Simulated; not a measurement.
# O6CuSn, LDA: a self-consistent calculation at fixed positions

Program: an electronic-structure code (development build), plane waves with its own PAW datasets. The cell is disordered. It was generated, and needn't be a real material.

## Input

Lengths are in Å, energies in eV and positions fractional. Keys for the starting density, mixing and convergence are left out.

```yaml
crystal:
  lattice:
    - [4.304038, 3.330604, -0.533629]
    - [-1.116591, 4.066658, 0.003281]
    - [0.549943, 0.093536, 4.16161]
  atoms:
    - { symbol: O, position: [0.746434, 0.881145, 0.235304] }
    - { symbol: O, position: [0.506496, 0.251093, 0.496044] }
    - { symbol: O, position: [0.737682, 0.493072, 0.461451] }
    - { symbol: O, position: [0.124729, 0.722174, 0.934989] }
    - { symbol: O, position: [0.806761, 0.906399, 0.685972] }
    - { symbol: O, position: [0.490661, 0.50931, 0.879394] }
    - { symbol: Cu, position: [0.946624, 0.31319, 0.953158] }
    - { symbol: Sn, position: [0.272757, 0.869608, 0.433683] }
kpoints:
  mp_grid: { grid: [4, 5, 4], shift: [0.0, 0.0, 0.0] }
magnetization:
  spin_polarized: false
scf:
  occupations: { method: tetrahedron }
  lower_state_search: "off"
hamiltonian:
  pseudopotentials: { kind: paw }
  xc: lda
basis:
  ecutwfc: 420
```

## Result

- Free energy: -15744.0888 eV per cell, -1968.0111 eV per atom (its zero depends on the PAW datasets)
- Valence electrons: 69
- k-points at the start of the run: 42
- Spin: not polarised

Electrons near each atom are the smooth valence density's integral over a sphere (radii in Å: O 0.95, Cu 1.40, Sn 1.40). The spheres may overlap, only waves up to 11 Å⁻¹ are summed, and the values aren't ionic charges.

| Atom | Electrons |
|---|---|
| O 1 | 5.25 |
| O 2 | 5.31 |
| O 3 | 5.30 |
| O 4 | 5.39 |
| O 5 | 5.26 |
| O 6 | 5.32 |
| Cu 7 | 18.14 |
| Sn 8 | 11.99 |

Long-wave Fourier components of the smooth valence density, as its integral over the cell times exp(-iG·r), in electrons:

| h k l | d, Å | Re | Im |
|---|---|---|---|
| 1 0 0 | 5.059 | 8.92 | 6.44 |
| 0 0 1 | 4.197 | 3.31 | 4.41 |
| 0 1 0 | 3.902 | -2.56 | -1.55 |
| 1 1 0 | 3.883 | 9.12 | -11.2 |
| 1 0 1 | 3.273 | 16.7 | 8.15 |
| 1 0 -1 | 3.189 | 20.0 | -0.83 |
| 0 1 -1 | 2.889 | -15.6 | -4.38 |
| 1 1 -1 | 2.852 | 0.62 | -9.58 |
| 1 1 1 | 2.849 | -1.92 | -2.83 |
| 0 1 1 | 2.827 | -5.97 | -15.7 |
| 1 -1 0 | 2.643 | -8.54 | 1.64 |
| 2 1 0 | 2.625 | -5.44 | -21.6 |
| 2 0 0 | 2.529 | 1.22 | 8.21 |
| 1 -1 1 | 2.266 | -8.33 | 17.7 |

This state isn't known to be the ground state.
